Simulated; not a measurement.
# Tm2Mn4P4, PBE: a self-consistent calculation at fixed positions

Program: an electronic-structure code (development build), plane waves with its own PAW datasets. The cell is a known structure type with other elements put in, at an estimated volume. It was generated, and needn't be a real material.

## Input

Lengths are in Å, energies in eV and positions fractional. Keys for the starting density, mixing and convergence are left out.

```yaml
crystal:
  lattice:
    - [2.11261496, 3.65915921, 0.0]
    - [6.33784487, -3.65915921, 0.0]
    - [0.0, 0.0, 6.95079319]
  atoms:
    - { symbol: Tm, position: [0.0, 0.0, 0.0], spin: 2.0 }
    - { symbol: Tm, position: [0.5, 0.5, 0.0], spin: 2.0 }
    - { symbol: Mn, position: [0.0, 0.3333, 0.62], spin: 4.5 }
    - { symbol: Mn, position: [0.5, 0.8333, 0.62], spin: 4.5 }
    - { symbol: Mn, position: [0.0, 0.6667, 0.38], spin: 4.5 }
    - { symbol: Mn, position: [0.5, 0.1667, 0.38], spin: 4.5 }
    - { symbol: P, position: [0.0, 0.3333, 0.26], spin: 0.0 }
    - { symbol: P, position: [0.5, 0.8333, 0.26], spin: 0.0 }
    - { symbol: P, position: [0.0, 0.6667, 0.74], spin: 0.0 }
    - { symbol: P, position: [0.5, 0.1667, 0.74], spin: 0.0 }
kpoints:
  mp_grid: { grid: [4, 3, 3], shift: [0.0, 0.0, 0.0] }
magnetization:
  spin_polarized: true
scf:
  occupations: { method: fermi_dirac, width: 0.127 }
hamiltonian:
  pseudopotentials: { kind: paw }
  xc: pbe
basis:
  ecutwfc: 420
```

## Result

- Free energy: -44448.0151 eV per cell, -4444.8015 eV per atom (its zero depends on the PAW datasets)
- Energy extrapolated to zero smearing: -44447.6187 eV per cell
- Valence electrons: 126
- k-points at the start of the run: 19 (the crystal's symmetry wasn't imposed)
- Spin: collinear
- Total spin moment of the cell: about 0.0 μB

Electrons near each atom are the smooth valence density's integral over a sphere (radii in Å: Tm 1.40, Mn 1.40, P 1.39). The spheres may overlap, only waves up to 11 Å⁻¹ are summed, and the values aren't ionic charges. The spin moments are the program's own, from other spheres that don't overlap.

| Atom | Electrons | Spin moment, μB |
|---|---|---|
| Tm 1 | 20.75 | -1.30 |
| Tm 2 | 20.75 | 1.30 |
| Mn 3 | 14.11 | 3.66 |
| Mn 4 | 14.11 | 3.66 |
| Mn 5 | 14.11 | -3.66 |
| Mn 6 | 14.11 | -3.66 |
| P 7 | 4.57 | 0.00 |
| P 8 | 4.57 | 0.00 |
| P 9 | 4.57 | 0.00 |
| P 10 | 4.57 | 0.00 |

Long-wave Fourier components of the smooth valence density, as its integral over the cell times exp(-iG·r), in electrons:

| h k l | d, Å | Re | Im |
|---|---|---|---|
| 0 0 1 | 6.951 | 0.61 | 0.00 |
| 1 -1 0 | 3.659 | 6.65 | 0.00 |
| 1 1 0 | 3.659 | 6.65 | 0.00 |
| 0 2 0 | 3.659 | 6.62 | 0.00 |
| 0 0 2 | 3.475 | 27.4 | 0.00 |
| 1 -1 1 | 3.238 | 30.5 | 0.00 |
| 1 -1 -1 | 3.238 | 67.1 | 0.00 |
| 1 1 1 | 3.238 | 67.1 | 0.00 |
| 1 1 -1 | 3.238 | 30.5 | 0.00 |
| 0 2 1 | 3.238 | 30.5 | 0.00 |
| 0 2 -1 | 3.238 | 67.1 | 0.00 |
| 1 -1 2 | 2.520 | 60.5 | 0.00 |
| 1 -1 -2 | 2.520 | -1.97 | 0.00 |
| 1 1 2 | 2.520 | -1.97 | 0.00 |

This state isn't known to be the ground state. An open f shell has many self-consistent states, and a run often ends in a higher one.
